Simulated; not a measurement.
# Rh2V2, PBEsol +U with spin-orbit coupling: a self-consistent calculation at fixed positions

Program: an electronic-structure code (development build), plane waves with its own PAW datasets. The cell is strained, with displaced atoms. It was generated, and needn't be a real material.

## Input

Lengths are in Å, energies in eV and positions fractional. Keys for the starting density, mixing and convergence are left out.

```yaml
crystal:
  lattice:
    - [5.471743, 0.045147, 0.072706]
    - [0.022574, 2.778813, -0.004638]
    - [0.047541, -0.006066, 3.717021]
  atoms:
    - { symbol: Rh, position: [0.95048, 0.015553, 0.01479], spin: 1, spin_axis: [0.01279, -0.00163, 0.99992] }
    - { symbol: Rh, position: [0.468752, 0.874144, 0.043965], spin: -1, spin_axis: [0.01279, -0.00163, 0.99992] }
    - { symbol: V, position: [0.197774, 0.557795, 0.506074], spin: 2, spin_axis: [0.01279, -0.00163, 0.99992] }
    - { symbol: V, position: [0.724293, 0.431535, 0.603994], spin: -2, spin_axis: [0.01279, -0.00163, 0.99992] }
kpoints:
  mp_grid: { grid: [4, 6, 5], shift: [0.5, 0.0, 0.0] }
magnetization:
  noncollinear: true
  spin_orbit: true
scf:
  occupations: { method: fermi_dirac }
hamiltonian:
  pseudopotentials: { kind: paw_fr }
  xc: pbesol
  hubbard:
    projectors: all-electron-ortho-atomic
    sites: [{ species: V, l: d, u_eff: 5.48 }]
basis:
  ecutwfc: 420
```

## Result

- Free energy: -18442.8006 eV per cell, -4610.7001 eV per atom (its zero depends on the PAW datasets)
- Energy extrapolated to zero smearing: -18442.7592 eV per cell
- Valence electrons: 60
- k-points at the start of the run: 120
- Spin: spinor wavefunctions
- Total spin moment of the cell: about (0.1, 0.0, 0.0) μB

Electrons near each atom are the smooth valence density's integral over a sphere (radii in Å: Rh 1.40, V 1.40). The spheres may overlap, only waves up to 11 Å⁻¹ are summed, and the values aren't ionic charges. The spin moments are the program's own, under a smooth weight round each atom that overlaps its neighbours', so an atom can show some of a neighbour's spin and they needn't add up to the total.

| Atom | Electrons | Spin moment (x, y, z), μB |
|---|---|---|
| Rh 1 | 16.66 | 0.01, 0.01, 0.00 |
| Rh 2 | 16.55 | 0.04, 0.00, 0.00 |
| V 3 | 12.31 | 2.07, -0.45, 0.14 |
| V 4 | 12.52 | -2.03, 0.43, -0.15 |

Eigenvalues of the Hubbard occupation matrices (spin and orbital together):

- V 3 3d: 0.07 0.08 0.10 0.12 0.13 0.15 0.23 0.88 0.93 0.95
- V 4 3d: 0.08 0.09 0.12 0.12 0.14 0.19 0.27 0.84 0.91 0.94

Long-wave Fourier components of the smooth valence density, as the integral over the cell of the density times exp(-iG·r), in electrons:

| h k l | d, Å | Re | Im |
|---|---|---|---|
| 1 0 0 | 5.470 | 1.37 | 2.09 |
| 0 0 1 | 3.716 | 7.42 | 1.63 |
| 1 0 1 | 3.112 | -6.73 | 3.96 |
| 1 0 -1 | 3.037 | 3.44 | 1.38 |
| 0 1 0 | 2.779 | 2.47 | 5.68 |
| 2 0 0 | 2.735 | 3.67 | 2.36 |
| 1 1 0 | 2.494 | 8.07 | -4.33 |
| 1 -1 0 | 2.461 | -5.62 | 7.05 |
| 2 0 1 | 2.231 | 25.7 | 6.49 |
| 0 1 -1 | 2.229 | 20.7 | 10.4 |
| 0 1 1 | 2.221 | 26.5 | -1.60 |
| 2 0 -1 | 2.176 | 19.9 | 18.8 |
| 1 1 1 | 2.079 | 1.58 | -3.80 |
| 1 -1 1 | 2.066 | 10.5 | 6.44 |

This state isn't known to be the ground state.
